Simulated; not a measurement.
# Eu2O2I2, PBE: a self-consistent calculation at fixed positions

Program: an electronic-structure code (development build), plane waves with its own PAW datasets. The cell is strained, with displaced atoms. It was generated, and needn't be a real material.

## Input

Lengths are in Å, energies in eV and positions fractional. Keys for the starting density, mixing and convergence are left out.

```yaml
crystal:
  lattice:
    - [3.90806, 0.024732, -0.011362]
    - [0.024732, 3.86531, -0.043183]
    - [-0.026138, -0.099344, 8.974412]
  atoms:
    - { symbol: Eu, position: [0.984054, 0.482299, 0.150992] }
    - { symbol: Eu, position: [0.43558, 0.989608, 0.865034] }
    - { symbol: O, position: [0.971381, 0.972477, 0.015894] }
    - { symbol: O, position: [0.529263, 0.465897, 0.029344] }
    - { symbol: I, position: [0.026356, 0.506767, 0.682455] }
    - { symbol: I, position: [0.489399, 0.012154, 0.368663] }
kpoints:
  mp_grid: { grid: [5, 5, 2], shift: [0.0, 0.5, 0.0] }
magnetization:
  spin_polarized: false
scf:
  occupations: { method: fermi_dirac }
  lower_state_search: "off"
hamiltonian:
  pseudopotentials: { kind: paw }
  xc: pbe
basis:
  ecutwfc: 420
```

## Result

- Free energy: -33689.5774 eV per cell, -5614.9296 eV per atom (its zero depends on the PAW datasets)
- Energy extrapolated to zero smearing: -33688.8093 eV per cell
- Valence electrons: 80
- k-points at the start of the run: 26
- Spin: not polarised

Electrons near each atom are the smooth valence density's integral over a sphere (radii in Å: Eu 1.40, O 0.95, I 1.40). The spheres may overlap, only waves up to 11 Å⁻¹ are summed, and the values aren't ionic charges.

| Atom | Electrons |
|---|---|
| Eu 1 | 14.91 |
| Eu 2 | 14.80 |
| O 3 | 5.67 |
| O 4 | 5.68 |
| I 5 | 15.20 |
| I 6 | 15.14 |

Long-wave Fourier components of the smooth valence density, as its integral over the cell times exp(-iG·r), in electrons:

| h k l | d, Å | Re | Im |
|---|---|---|---|
| 0 0 1 | 8.973 | 13.7 | 0.13 |
| 0 0 2 | 4.486 | -5.08 | 0.86 |
| 1 0 0 | 3.908 | 0.73 | -4.46 |
| 0 1 0 | 3.864 | 0.09 | -1.14 |
| 1 0 -1 | 3.590 | -2.72 | -2.05 |
| 0 1 -1 | 3.578 | 0.68 | 1.52 |
| 1 0 1 | 3.575 | 8.52 | 3.75 |
| 0 1 1 | 3.521 | -4.80 | -1.56 |
| 0 0 3 | 2.991 | 8.60 | -10.4 |
| 0 1 -2 | 2.961 | 8.64 | -36.6 |
| 1 0 -2 | 2.955 | -11.9 | 37.1 |
| 1 0 2 | 2.938 | -2.95 | -31.1 |
| 0 1 2 | 2.896 | 7.04 | 35.7 |
| 1 1 0 | 2.765 | -26.9 | -2.25 |

This state isn't known to be the ground state.
